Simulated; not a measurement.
# N2Nb2Cr2, a composed functional: a self-consistent calculation at fixed positions

Program: an electronic-structure code (development build), plane waves with its own PAW datasets. The cell is strained, with displaced atoms. It was generated, and needn't be a real material.

## Input

Lengths are in Å, energies in eV and positions fractional. Keys for the starting density, mixing and convergence are left out.

```yaml
crystal:
  lattice:
    - [3.022826, 0.002673, 0.037041]
    - [0.002673, 3.078399, -0.016893]
    - [0.090146, -0.041111, 7.298643]
  atoms:
    - { symbol: "N", position: [0.999447, 0.505057, 0.346786] }
    - { symbol: "N", position: [0.522232, 0.013473, 0.65168] }
    - { symbol: Nb, position: [0.987482, 0.504725, 0.668629] }
    - { symbol: Nb, position: [0.481961, 0.029816, 0.328296] }
    - { symbol: Cr, position: [0.978139, 0.500528, 0.084108] }
    - { symbol: Cr, position: [0.516732, 0.013104, 0.911027] }
kpoints:
  mp_grid: { grid: [4, 4, 2], shift: [0, 0, 0] }
magnetization:
  spin_polarized: false
scf:
  occupations: { method: fermi_dirac }
hamiltonian:
  pseudopotentials: { kind: paw }
  xc:
    exchange: pbe
    correlation: pbe
    exx: { coeff: 0.299, omega: 0.225 }
basis:
  ecutwfc: 420
```

## Result

The hybrid ran on the mesh above. Its free energy and density were then corrected to a 6×6×3 mesh, by adding the change that a PBE run showed between the two meshes.

- Free energy: -16632.2060 eV per cell, -2772.0343 eV per atom (its zero depends on the PAW datasets)
- Valence electrons: 64
- k-points at the start of the run: 20
- Spin: not polarised

Electrons near each atom are the smooth valence density's integral over a sphere (radii in Å: N 1.02, Nb 1.40, Cr 1.40). The spheres may overlap, only waves up to 11 Å⁻¹ are summed, and the values aren't ionic charges.

| Atom | Electrons |
|---|---|
| N 1 | 5.19 |
| N 2 | 5.20 |
| Nb 3 | 11.69 |
| Nb 4 | 11.67 |
| Cr 5 | 14.00 |
| Cr 6 | 14.05 |

Long-wave Fourier components of the smooth valence density, as the integral over the cell of the density times exp(-iG·r), in electrons:

| h k l | d, Å | Re | Im |
|---|---|---|---|
| 0 0 1 | 7.297 | 5.90 | 0.21 |
| 0 0 2 | 3.648 | -1.55 | 0.11 |
| 0 1 0 | 3.078 | -0.17 | -2.05 |
| 1 0 0 | 3.022 | 0.02 | 2.58 |
| 0 1 -1 | 2.848 | 0.48 | -3.62 |
| 0 1 1 | 2.825 | -0.53 | 3.54 |
| 1 0 1 | 2.817 | -1.33 | -1.78 |
| 1 0 -1 | 2.768 | 1.29 | 5.18 |
| 0 0 3 | 2.432 | 14.5 | 0.33 |
| 0 1 -2 | 2.366 | -1.68 | -16.5 |
| 1 0 2 | 2.356 | 1.84 | -15.8 |
| 0 1 2 | 2.340 | 0.68 | 16.8 |
| 1 0 -2 | 2.300 | -0.82 | 17.0 |
| 1 1 0 | 2.159 | -27.0 | 1.07 |

This state isn't known to be the ground state. Spin polarisation was switched off, and a magnetic state may lie much lower.
